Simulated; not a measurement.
# S4Sn4, a composed functional: a self-consistent calculation at fixed positions

Program: an electronic-structure code (development build), plane waves with its own PAW datasets. The cell matches entry 1527226 of the Crystallography Open Database, at 0.973 times its volume per atom.

## Input

Lengths are in Å, energies in eV and positions fractional. Keys for the starting density, mixing and convergence are left out.

```yaml
crystal:
  lattice:
    - [4.17107789, 0.0, 0.0]
    - [0.0, 11.29460522, 0.0]
    - [0.0, 0.0, 4.05317807]
  atoms:
    - { symbol: S, position: [0.481, 0.8499, 0.25] }
    - { symbol: S, position: [0.519, 0.1501, 0.75] }
    - { symbol: S, position: [0.981, 0.6501, 0.75] }
    - { symbol: S, position: [0.019, 0.3499, 0.25] }
    - { symbol: Sn, position: [0.0765, 0.1232, 0.25] }
    - { symbol: Sn, position: [0.9235, 0.8768, 0.75] }
    - { symbol: Sn, position: [0.5765, 0.3768, 0.75] }
    - { symbol: Sn, position: [0.4235, 0.6232, 0.25] }
kpoints:
  mp_grid: { grid: [4, 2, 5], shift: [0.5, 0.0, 0.0] }
magnetization:
  spin_polarized: false
scf:
  occupations: { method: fermi_dirac, width: 0.0612 }
  lower_state_search: "off"
hamiltonian:
  pseudopotentials: { kind: paw }
  xc: { exchange: r2scan, correlation: pbesol }
basis:
  ecutwfc: 500
```

## Result

- Free energy: -27829.2237 eV per cell, -3478.6530 eV per atom (its zero depends on the PAW datasets)
- Energy extrapolated to zero smearing: -27829.2237 eV per cell
- Valence electrons: 80
- k-points at the start of the run: 12
- Spin: not polarised

Electrons near each atom are the smooth valence density's integral over a sphere (radii in Å: S 1.32, Sn 1.40). The spheres may overlap, only waves up to 11 Å⁻¹ are summed, and the values aren't ionic charges.

| Atom | Electrons |
|---|---|
| S 1 | 5.36 |
| S 2 | 5.36 |
| S 3 | 5.36 |
| S 4 | 5.36 |
| Sn 5 | 12.04 |
| Sn 6 | 12.04 |
| Sn 7 | 12.04 |
| Sn 8 | 12.04 |

Long-wave Fourier components of the smooth valence density, as its integral over the cell times exp(-iG·r), in electrons:

| h k l | d, Å | Re | Im |
|---|---|---|---|
| 0 2 0 | 5.647 | -4.73 | 0.00 |
| 1 1 0 | 3.913 | 16.2 | 0.00 |
| 1 -1 0 | 3.913 | 16.2 | 0.00 |
| 1 2 0 | 3.355 | -14.8 | 0.00 |
| 1 -2 0 | 3.355 | 14.8 | 0.00 |
| 0 2 1 | 3.293 | -23.2 | 0.00 |
| 0 2 -1 | 3.293 | 23.2 | 0.00 |
| 1 0 1 | 2.907 | -15.7 | 0.00 |
| 1 0 -1 | 2.907 | 15.7 | 0.00 |
| 0 4 0 | 2.824 | -38.1 | 0.00 |
| 1 1 1 | 2.815 | -26.7 | 0.00 |
| 1 1 -1 | 2.815 | 26.7 | 0.00 |
| 1 -1 1 | 2.815 | 26.7 | 0.00 |
| 1 -1 -1 | 2.815 | -26.7 | 0.00 |

This state isn't known to be the ground state.
